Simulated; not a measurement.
# ITmO4Bi2, PBE: a self-consistent calculation at fixed positions

Program: an electronic-structure code (development build), plane waves with its own PAW datasets. The cell is disordered. It was generated, and needn't be a real material.

## Input

Lengths are in Å, energies in eV and positions fractional. Keys for the starting density, mixing and convergence are left out.

```yaml
crystal:
  lattice:
    - [5.945877, 0.273583, -0.770727]
    - [0.328412, 5.269875, -0.324516]
    - [0.395327, -0.688966, 4.833385]
  atoms:
    - { symbol: I, position: [0.32602, 0.716159, 0.095043] }
    - { symbol: Tm, position: [0.00063, 0.237467, 0.995764] }
    - { symbol: O, position: [0.56637, 0.704692, 0.509935] }
    - { symbol: O, position: [0.429899, 0.296029, 0.225804] }
    - { symbol: O, position: [0.775118, 0.996509, 0.339274] }
    - { symbol: O, position: [0.799733, 0.738136, 0.996813] }
    - { symbol: Bi, position: [0.492562, 0.193384, 0.700974] }
    - { symbol: Bi, position: [0.03569, 0.664854, 0.578245] }
kpoints:
  mp_grid: { grid: [3, 4, 4], shift: [0.0, 0.5, 0.5] }
magnetization:
  spin_polarized: false
scf:
  occupations: { method: fermi_dirac }
  lower_state_search: "off"
hamiltonian:
  pseudopotentials: { kind: paw }
  xc: pbe
basis:
  ecutwfc: 420
```

## Result

- Free energy: -47478.2229 eV per cell, -5934.7779 eV per atom (its zero depends on the PAW datasets)
- Energy extrapolated to zero smearing: -47477.9693 eV per cell
- Valence electrons: 94
- k-points at the start of the run: 24
- Spin: not polarised

Electrons near each atom are the smooth valence density's integral over a sphere (radii in Å: I 1.40, Tm 1.40, O 0.95, Bi 1.40). The spheres may overlap, only waves up to 11 Å⁻¹ are summed, and the values aren't ionic charges.

| Atom | Electrons |
|---|---|
| I 1 | 15.01 |
| Tm 2 | 20.75 |
| O 3 | 5.37 |
| O 4 | 5.45 |
| O 5 | 5.34 |
| O 6 | 5.35 |
| Bi 7 | 12.59 |
| Bi 8 | 12.69 |

Long-wave Fourier components of the smooth valence density, as its integral over the cell times exp(-iG·r), in electrons:

| h k l | d, Å | Re | Im |
|---|---|---|---|
| 1 0 0 | 5.959 | 5.69 | -5.55 |
| 0 1 0 | 5.158 | -1.33 | -1.27 |
| 0 0 1 | 4.801 | 15.0 | -0.52 |
| 1 1 0 | 4.124 | 0.51 | 4.00 |
| 0 1 -1 | 3.906 | -5.90 | -12.7 |
| 1 0 -1 | 3.798 | 15.4 | -9.44 |
| 1 -1 0 | 3.709 | -5.02 | 12.0 |
| 1 0 1 | 3.682 | 10.1 | -4.61 |
| 1 1 -1 | 3.439 | 13.1 | -14.5 |
| 0 1 1 | 3.221 | 6.21 | -12.8 |
| 1 -1 1 | 3.118 | 15.3 | 17.1 |
| 2 0 0 | 2.980 | 22.7 | 9.24 |
| 1 1 1 | 2.889 | 4.87 | -31.2 |
| 1 -1 -1 | 2.781 | -10.6 | 22.5 |

This state isn't known to be the ground state.
